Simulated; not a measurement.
# Ru4, PBE: a self-consistent calculation at fixed positions

Program: an electronic-structure code (development build), plane waves with its own PAW datasets. The cell matches entry 8104268 of the Crystallography Open Database, at 1.010 times its volume per atom.

## Input

Lengths are in Å, energies in eV and positions fractional. Keys for the starting density, mixing and convergence are left out.

```yaml
crystal:
  lattice:
    - [2.70756445, 0.0, 0.0]
    - [-2.70756445, 4.68964403, 0.0]
    - [0.0, 0.0, 4.28749881]
  atoms:
    - { symbol: Ru, position: [0.3333, 0.33335, 0.25] }
    - { symbol: Ru, position: [0.3333, 0.83335, 0.25] }
    - { symbol: Ru, position: [0.6666, 0.16665, 0.75] }
    - { symbol: Ru, position: [0.6666, 0.66665, 0.75] }
kpoints:
  mp_grid: { grid: [8, 4, 4], shift: [0.0, 0.5, 0.5] }
magnetization:
  spin_polarized: false
scf:
  occupations: { method: fermi_dirac, width: 0.1233 }
hamiltonian:
  pseudopotentials: { kind: paw }
  xc: pbe
basis:
  ecutwfc: 420
```

## Result

- Free energy: -23514.8469 eV per cell, -5878.7117 eV per atom (its zero depends on the PAW datasets)
- Energy extrapolated to zero smearing: -23514.7656 eV per cell
- Valence electrons: 64
- k-points at the start of the run: 24
- Spin: not polarised

Electrons near each atom are the smooth valence density's integral over a sphere (radii in Å: Ru 1.40). The spheres may overlap, only waves up to 11 Å⁻¹ are summed, and the values aren't ionic charges.

| Atom | Electrons |
|---|---|
| Ru 1 | 15.42 |
| Ru 2 | 15.42 |
| Ru 3 | 15.42 |
| Ru 4 | 15.42 |

Long-wave Fourier components of the smooth valence density, as its integral over the cell times exp(-iG·r), in electrons:

| h k l | d, Å | Re | Im |
|---|---|---|---|
| 0 2 0 | 2.345 | -14.6 | 0.00 |
| 1 0 0 | 2.345 | -14.6 | 0.00 |
| 1 -2 0 | 2.345 | -14.6 | 0.00 |
| 0 0 2 | 2.144 | -25.6 | 0.00 |
| 0 2 1 | 2.057 | 20.8 | 0.00 |
| 0 2 -1 | 2.057 | -20.8 | 0.00 |
| 1 0 1 | 2.057 | -20.8 | -0.01 |
| 1 0 -1 | 2.057 | 20.8 | 0.01 |
| 1 -2 1 | 2.057 | 20.8 | 0.01 |
| 1 -2 -1 | 2.057 | -20.8 | -0.01 |
| 0 2 2 | 1.582 | 7.13 | 0.00 |
| 0 2 -2 | 1.582 | 7.13 | 0.00 |
| 1 0 2 | 1.582 | 7.12 | 0.00 |
| 1 0 -2 | 1.582 | 7.12 | 0.00 |

This state isn't known to be the ground state.
